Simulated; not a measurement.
# F6CdPd, PBE with spin-orbit coupling: a self-consistent calculation at fixed positions

Program: an electronic-structure code (development build), plane waves with its own PAW datasets. The cell is strained, with displaced atoms. It was generated, and needn't be a real material.

## Input

Lengths are in Å, energies in eV and positions fractional. Keys for the starting density, mixing and convergence are left out.

```yaml
crystal:
  lattice:
    - [5.050426, 0.027131, 0.005202]
    - [-2.501717, 4.410057, -0.013143]
    - [-2.512469, 1.449481, 4.748927]
  atoms:
    - { symbol: F, position: [0.277888, 0.067087, 0.796865] }
    - { symbol: F, position: [0.918524, 0.414448, 0.772339] }
    - { symbol: F, position: [0.59331, 0.759209, 0.745692] }
    - { symbol: F, position: [0.724141, 0.92504, 0.232809] }
    - { symbol: F, position: [0.070417, 0.582908, 0.278802] }
    - { symbol: F, position: [0.382761, 0.175812, 0.292482] }
    - { symbol: Cd, position: [0.46834, 0.517142, 0.473293] }
    - { symbol: Pd, position: [0.031212, 0.031618, 0.028183], spin: 1, spin_axis: [-0.4515, 0.26048, 0.8534] }
kpoints:
  mp_grid: { grid: [4, 4, 4], shift: [0.5, 0.5, 0.5] }
magnetization:
  noncollinear: true
  spin_orbit: true
scf:
  occupations: { method: fermi_dirac, width: 0.081 }
hamiltonian:
  pseudopotentials: { kind: paw_fr }
  xc: pbe
basis:
  ecutwfc: 420
```

## Result

- Free energy: -20076.5424 eV per cell, -2509.5678 eV per atom (its zero depends on the PAW datasets)
- Energy extrapolated to zero smearing: -20076.5416 eV per cell
- Valence electrons: 80
- k-points at the start of the run: 64
- Spin: spinor wavefunctions, with every site's spin moment under 0.01 μB

Electrons near each atom are the smooth valence density's integral over a sphere (radii in Å: F 0.96, Cd 1.40, Pd 1.40). The spheres may overlap, only waves up to 11 Å⁻¹ are summed, and the values aren't ionic charges.

| Atom | Electrons |
|---|---|
| F 1 | 6.61 |
| F 2 | 6.62 |
| F 3 | 6.64 |
| F 4 | 6.66 |
| F 5 | 6.70 |
| F 6 | 6.76 |
| Cd 7 | 19.05 |
| Pd 8 | 17.47 |

Long-wave Fourier components of the smooth valence density, as its integral over the cell times exp(-iG·r), in electrons:

| h k l | d, Å | Re | Im |
|---|---|---|---|
| 0 0 1 | 4.755 | -1.59 | -5.19 |
| 0 1 0 | 4.231 | 1.35 | -0.10 |
| 1 0 0 | 4.209 | -2.86 | -6.11 |
| 1 -1 -1 | 4.170 | -1.68 | -0.41 |
| 0 1 1 | 3.751 | 28.7 | -6.32 |
| 1 0 -1 | 3.750 | 29.8 | 1.95 |
| 1 -1 0 | 3.731 | 23.3 | 3.61 |
| 0 1 -1 | 2.783 | 24.5 | -1.85 |
| 1 0 1 | 2.771 | 21.4 | 0.56 |
| 1 -1 -2 | 2.756 | 19.2 | 5.07 |
| 1 1 0 | 2.558 | 2.60 | -5.20 |
| 1 -2 -1 | 2.535 | 6.64 | 5.90 |
| 2 -1 -1 | 2.525 | 10.8 | 2.50 |
| 1 0 -2 | 2.395 | -7.04 | 1.34 |

This state isn't known to be the ground state.
